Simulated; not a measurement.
# CaTl3, a composed functional: a self-consistent calculation at fixed positions

Program: an electronic-structure code (development build), plane waves with its own PAW datasets. The cell matches entry 5910146 of the Crystallography Open Database, at 0.971 times its volume per atom.

## Input

Lengths are in Å, energies in eV and positions fractional. Keys for the starting density, mixing and convergence are left out.

```yaml
crystal:
  lattice:
    - [4.746356, 0.0, 0.0]
    - [0.0, 4.746356, 0.0]
    - [0.0, 0.0, 4.746356]
  atoms:
    - { symbol: Ca, position: [0.0, 0.0, 0.0] }
    - { symbol: Tl, position: [0.0, 0.5, 0.5] }
    - { symbol: Tl, position: [0.5, 0.0, 0.5] }
    - { symbol: Tl, position: [0.5, 0.5, 0.0] }
kpoints:
  mp_grid: { grid: [2, 2, 2], shift: [0, 0, 0] }
magnetization:
  spin_polarized: false
scf:
  occupations: { method: fermi_dirac, width: 0.0684 }
hamiltonian:
  pseudopotentials: { kind: paw }
  xc: { exchange: pbe, correlation: pbe, exx: { coeff: 0.317 } }
basis:
  ecutwfc: 420
```

## Result

The hybrid ran on the mesh above. Its free energy and density were then corrected to a 4×4×4 mesh, by adding the change that a PBE run showed between the two meshes.

- Free energy: -36153.4323 eV per cell, -9038.3581 eV per atom (its zero depends on the PAW datasets)
- Valence electrons: 49
- k-points at the start of the run: 4
- Spin: not polarised

Electrons near each atom are the smooth valence density's integral over a sphere (radii in Å: Ca 1.40, Tl 1.40). The spheres may overlap, only waves up to 11 Å⁻¹ are summed, and the values aren't ionic charges.

| Atom | Electrons |
|---|---|
| Ca 1 | 8.38 |
| Tl 2 | 11.31 |
| Tl 3 | 11.31 |
| Tl 4 | 11.31 |

Long-wave Fourier components of the smooth valence density, as its integral over the cell times exp(-iG·r), in electrons:

| h k l | d, Å | Re | Im |
|---|---|---|---|
| 0 0 1 | 4.746 | -2.37 | 0.00 |
| 0 1 0 | 4.746 | -2.37 | 0.00 |
| 1 0 0 | 4.746 | -2.37 | 0.00 |
| 0 1 1 | 3.356 | -1.75 | 0.00 |
| 0 1 -1 | 3.356 | -1.75 | 0.00 |
| 1 0 1 | 3.356 | -1.75 | 0.00 |
| 1 0 -1 | 3.356 | -1.75 | 0.00 |
| 1 1 0 | 3.356 | -1.75 | 0.00 |
| 1 -1 0 | 3.356 | -1.75 | 0.00 |
| 1 1 1 | 2.740 | 23.7 | 0.00 |
| 1 1 -1 | 2.740 | 23.7 | 0.00 |
| 1 -1 1 | 2.740 | 23.7 | 0.00 |
| 1 -1 -1 | 2.740 | 23.7 | 0.00 |
| 0 0 2 | 2.373 | 19.7 | 0.00 |

This state isn't known to be the ground state.
